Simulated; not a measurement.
# TiO, PBE +U: a self-consistent calculation at fixed positions

Program: an electronic-structure code (development build), plane waves with its own PAW datasets. The cell is a known structure type with other elements put in, at an estimated volume. It was generated, and needn't be a real material.

## Input

Lengths are in Å, energies in eV and positions fractional. Keys for the starting density, mixing and convergence are left out.

```yaml
crystal:
  lattice:
    - [0.0, 2.25325067, 2.25325067]
    - [2.25325067, 0.0, 2.25325067]
    - [2.25325067, 2.25325067, 0.0]
  atoms:
    - { symbol: Ti, position: [0.0, 0.0, 0.0], spin: 2.0 }
    - { symbol: O, position: [0.5, 0.5, 0.5] }
kpoints:
  mp_grid: { grid: [7, 7, 7], shift: [0.0, 0.0, 0.0] }
magnetization:
  spin_polarized: true
scf:
  occupations: { method: fermi_dirac, width: 0.0185 }
hamiltonian:
  pseudopotentials: { kind: paw }
  xc: pbe
  hubbard:
    projectors: all-electron-ortho-atomic
    sites: [{ species: Ti, l: d, u_eff: 6.26 }]
basis:
  ecutwfc: 420
```

## Result

- Free energy: -3065.7850 eV per cell, -1532.8925 eV per atom (its zero depends on the PAW datasets)
- Energy extrapolated to zero smearing: -3065.7850 eV per cell
- Valence electrons: 18
- k-points at the start of the run: 172 (the crystal's symmetry wasn't imposed)
- Spin: collinear
- Total spin moment of the cell: about 2.0 μB

Electrons near each atom are the smooth valence density's integral over a sphere (radii in Å: Ti 1.40, O 0.95). The spheres may overlap, only waves up to 11 Å⁻¹ are summed, and the values aren't ionic charges. The spin moments are the program's own, from other spheres that don't overlap.

| Atom | Electrons | Spin moment, μB |
|---|---|---|
| Ti 1 | 10.95 | 1.45 |
| O 2 | 5.77 | 0.03 |

Eigenvalues of the Hubbard occupation matrices (spin up; spin down):

- Ti 1 3d: 0.06 0.11 0.11 0.99 0.99; 0.03 0.03 0.04 0.10 0.10

Long-wave Fourier components of the smooth valence density, as its integral over the cell times exp(-iG·r), in electrons:

| h k l | d, Å | Re | Im |
|---|---|---|---|
| 0 0 1 | 2.602 | 2.53 | 0.00 |
| 0 1 0 | 2.602 | 2.44 | 0.00 |
| 1 0 0 | 2.602 | 2.44 | 0.00 |
| 1 1 1 | 2.602 | 2.44 | 0.00 |
| 0 1 1 | 2.253 | 9.24 | 0.00 |
| 1 0 1 | 2.253 | 9.24 | 0.00 |
| 1 1 0 | 2.253 | 9.24 | 0.00 |
| 1 2 1 | 1.593 | 5.38 | 0.00 |
| 2 1 1 | 1.593 | 5.38 | 0.00 |
| 0 1 -1 | 1.593 | 5.62 | 0.00 |
| 1 0 -1 | 1.593 | 5.62 | 0.00 |
| 1 1 2 | 1.593 | 5.62 | 0.00 |
| 1 -1 0 | 1.593 | 5.38 | 0.00 |
| 0 1 2 | 1.359 | 1.03 | 0.00 |

This state isn't known to be the ground state.
